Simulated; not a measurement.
# Pd2Mn6N2, PBE: a self-consistent calculation at fixed positions

Program: an electronic-structure code (development build), plane waves with its own PAW datasets. The cell is strained, with displaced atoms. It was generated, and needn't be a real material.

## Input

Lengths are in Å, energies in eV and positions fractional. Keys for the starting density, mixing and convergence are left out.

```yaml
crystal:
  lattice:
    - [8.112042, -0.065705, -0.022255]
    - [-0.032852, 4.057148, 0.002384]
    - [-0.011127, 0.002384, 3.983423]
  atoms:
    - { symbol: Pd, position: [0.003393, 0.018359, 0.001602] }
    - { symbol: Pd, position: [0.499065, 0.992798, 0.99359] }
    - { symbol: Mn, position: [0.994658, 0.516474, 0.508606] }
    - { symbol: Mn, position: [0.503104, 0.49954, 0.492702] }
    - { symbol: Mn, position: [0.24918, 0.996917, 0.508499] }
    - { symbol: Mn, position: [0.738729, 0.984689, 0.482973] }
    - { symbol: Mn, position: [0.257716, 0.511759, 0.998318] }
    - { symbol: Mn, position: [0.746846, 0.492526, 0.996175] }
    - { symbol: "N", position: [0.252145, 0.493337, 0.504188] }
    - { symbol: "N", position: [0.749965, 0.506173, 0.503721] }
kpoints:
  mp_grid: { grid: [3, 5, 5], shift: [0.0, 0.0, 0.0] }
magnetization:
  spin_polarized: false
scf:
  occupations: { method: fermi_dirac }
  lower_state_search: "off"
hamiltonian:
  pseudopotentials: { kind: paw }
  xc: pbe
basis:
  ecutwfc: 420
```

## Result

- Free energy: -38104.8509 eV per cell, -3810.4851 eV per atom (its zero depends on the PAW datasets)
- Energy extrapolated to zero smearing: -38104.5307 eV per cell
- Valence electrons: 136
- k-points at the start of the run: 38
- Spin: not polarised

Electrons near each atom are the smooth valence density's integral over a sphere (radii in Å: Pd 1.40, Mn 1.40, N 1.02). The spheres may overlap, only waves up to 11 Å⁻¹ are summed, and the values aren't ionic charges.

| Atom | Electrons |
|---|---|
| Pd 1 | 17.17 |
| Pd 2 | 17.23 |
| Mn 3 | 14.54 |
| Mn 4 | 14.64 |
| Mn 5 | 14.58 |
| Mn 6 | 14.61 |
| Mn 7 | 14.66 |
| Mn 8 | 14.67 |
| N 9 | 4.97 |
| N 10 | 5.02 |

Long-wave Fourier components of the smooth valence density, as its integral over the cell times exp(-iG·r), in electrons:

| h k l | d, Å | Re | Im |
|---|---|---|---|
| 1 0 0 | 8.111 | -1.97 | 0.27 |
| 0 1 0 | 4.057 | -3.96 | 1.96 |
| 2 0 0 | 4.056 | -3.77 | -1.13 |
| 0 0 1 | 3.983 | -3.79 | 0.49 |
| 1 -1 0 | 3.652 | -0.05 | -0.07 |
| 1 1 0 | 3.605 | 0.21 | -2.09 |
| 1 0 -1 | 3.583 | -1.64 | -1.45 |
| 1 0 1 | 3.568 | 1.72 | -0.32 |
| 2 -1 0 | 2.892 | 8.77 | -1.63 |
| 2 0 -1 | 2.850 | 8.62 | 0.95 |
| 2 1 0 | 2.845 | 8.44 | -4.00 |
| 0 1 1 | 2.844 | 8.45 | -3.47 |
| 0 1 -1 | 2.841 | 8.43 | -1.89 |
| 2 0 1 | 2.834 | 8.13 | 1.80 |

This state isn't known to be the ground state.
